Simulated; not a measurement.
# Na2Sc2O4, r2SCAN: a self-consistent calculation at fixed positions

Program: an electronic-structure code (development build), plane waves with its own PAW datasets. The cell is strained, with displaced atoms. It was generated, and needn't be a real material.

## Input

Lengths are in Å, energies in eV and positions fractional. Keys for the starting density, mixing and convergence are left out.

```yaml
crystal:
  lattice:
    - [4.524424, 2.663505, -0.163628]
    - [-1.555556, 2.745629, -0.039178]
    - [-0.082883, -1.955762, 5.444516]
  atoms:
    - { symbol: Na, position: [0.243599, 0.735638, 0.482769] }
    - { symbol: Na, position: [0.72071, 0.372147, 0.480586] }
    - { symbol: Sc, position: [0.994069, 0.037864, 0.971702] }
    - { symbol: Sc, position: [0.491359, 0.524743, 0.072413] }
    - { symbol: O, position: [0.092023, 0.35156, 0.770563] }
    - { symbol: O, position: [0.661095, 0.825402, 0.79103] }
    - { symbol: O, position: [0.361892, 0.095149, 0.228062] }
    - { symbol: O, position: [0.844341, 0.679597, 0.192388] }
kpoints:
  mp_grid: { grid: [4, 6, 4], shift: [0.5, 0.5, 0.5] }
magnetization:
  spin_polarized: false
scf:
  occupations: { method: fermi_dirac }
  lower_state_search: "off"
hamiltonian:
  pseudopotentials: { kind: paw }
  xc: r2scan
basis:
  ecutwfc: 500
```

## Result

- Free energy: -9544.0901 eV per cell, -1193.0113 eV per atom (its zero depends on the PAW datasets)
- Energy extrapolated to zero smearing: -9544.0901 eV per cell
- Valence electrons: 64
- k-points at the start of the run: 48
- Spin: not polarised

Electrons near each atom are the smooth valence density's integral over a sphere (radii in Å: Na 1.40, Sc 1.40, O 0.95). The spheres may overlap, only waves up to 11 Å⁻¹ are summed, and the values aren't ionic charges.

| Atom | Electrons |
|---|---|
| Na 1 | 8.53 |
| Na 2 | 8.83 |
| Sc 3 | 10.58 |
| Sc 4 | 10.42 |
| O 5 | 5.77 |
| O 6 | 5.76 |
| O 7 | 5.87 |
| O 8 | 5.81 |

Long-wave Fourier components of the smooth valence density, as the integral over the cell of the density times exp(-iG·r), in electrons:

| h k l | d, Å | Re | Im |
|---|---|---|---|
| 0 0 1 | 5.389 | 5.81 | -3.81 |
| 1 0 0 | 5.126 | 0.16 | 1.87 |
| 1 0 -1 | 4.199 | 3.73 | -5.44 |
| 1 0 1 | 3.366 | 0.60 | 8.16 |
| 0 1 -1 | 3.047 | 3.81 | -2.62 |
| 0 1 0 | 3.008 | -4.11 | 3.28 |
| 1 1 -1 | 2.707 | -5.45 | 3.68 |
| 0 0 2 | 2.694 | 6.22 | -0.47 |
| 1 -1 0 | 2.653 | 4.65 | -2.13 |
| 1 0 -2 | 2.633 | 0.63 | -5.83 |
| 2 0 0 | 2.563 | -3.50 | -1.31 |
| 1 -1 1 | 2.540 | 5.88 | 6.77 |
| 1 1 0 | 2.539 | 6.32 | -6.46 |
| 2 0 -1 | 2.539 | 6.66 | 2.16 |

This state isn't known to be the ground state.
